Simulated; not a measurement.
# Cs2TiNaF6, PBE: a self-consistent calculation at fixed positions

Program: an electronic-structure code (development build), plane waves with its own PAW datasets. The cell is a known structure type with other elements put in, then strained and with its atoms displaced. It was generated, and needn't be a real material.

## Input

Lengths are in Å, energies in eV and positions fractional. Keys for the starting density, mixing and convergence are left out.

```yaml
crystal:
  lattice:
    - [-0.418824, 4.42205, 4.301996]
    - [4.392653, -0.38675, 4.269921]
    - [4.222842, 4.220164, -0.216939]
  atoms:
    - { symbol: Cs, position: [0.250026, 0.255751, 0.240372] }
    - { symbol: Cs, position: [0.754047, 0.753161, 0.746361] }
    - { symbol: Ti, position: [0.008934, 0.005609, 0.993522] }
    - { symbol: Na, position: [0.507487, 0.492459, 0.507438] }
    - { symbol: F, position: [0.780343, 0.221363, 0.213534] }
    - { symbol: F, position: [0.215314, 0.782187, 0.213654] }
    - { symbol: F, position: [0.220243, 0.777977, 0.784329] }
    - { symbol: F, position: [0.772752, 0.218867, 0.792448] }
    - { symbol: F, position: [0.213914, 0.213814, 0.792055] }
    - { symbol: F, position: [0.79446, 0.784781, 0.215851] }
kpoints:
  mp_grid: { grid: [4, 4, 4], shift: [0.5, 0.5, 0.0] }
magnetization:
  spin_polarized: false
scf:
  occupations: { method: fermi_dirac }
  lower_state_search: "off"
hamiltonian:
  pseudopotentials: { kind: paw }
  xc: pbe
basis:
  ecutwfc: 420
```

## Result

- Free energy: -20190.7278 eV per cell, -2019.0728 eV per atom (its zero depends on the PAW datasets)
- Energy extrapolated to zero smearing: -20190.6067 eV per cell
- Valence electrons: 81
- k-points at the start of the run: 32
- Spin: not polarised

Electrons near each atom are the smooth valence density's integral over a sphere (radii in Å: Cs 1.40, Ti 1.40, Na 1.40, F 0.96). The spheres may overlap, only waves up to 11 Å⁻¹ are summed, and the values aren't ionic charges.

| Atom | Electrons |
|---|---|
| Cs 1 | 6.71 |
| Cs 2 | 6.71 |
| Ti 3 | 12.07 |
| Na 4 | 8.17 |
| F 5 | 6.72 |
| F 6 | 6.73 |
| F 7 | 6.72 |
| F 8 | 6.72 |
| F 9 | 6.77 |
| F 10 | 6.74 |

Long-wave Fourier components of the smooth valence density, as its integral over the cell times exp(-iG·r), in electrons:

| h k l | d, Å | Re | Im |
|---|---|---|---|
| 1 0 0 | 5.401 | 10.3 | -0.14 |
| 0 1 0 | 5.350 | 9.72 | -0.67 |
| 0 0 1 | 5.101 | 11.3 | 0.61 |
| 1 1 1 | 4.774 | 10.1 | -0.16 |
| 0 1 1 | 4.482 | 19.8 | -0.74 |
| 1 0 1 | 4.482 | 19.9 | -1.96 |
| 1 1 0 | 4.386 | 20.3 | 0.29 |
| 1 -1 0 | 3.401 | 12.1 | -1.48 |
| 1 0 -1 | 3.233 | 12.1 | -0.35 |
| 0 1 -1 | 3.211 | 12.1 | -0.92 |
| 2 1 1 | 3.063 | 11.3 | -1.25 |
| 1 2 1 | 3.045 | 11.0 | -0.33 |
| 1 1 2 | 2.979 | 10.8 | -1.33 |
| 1 -1 -1 | 2.837 | -1.26 | 0.02 |

This state isn't known to be the ground state.
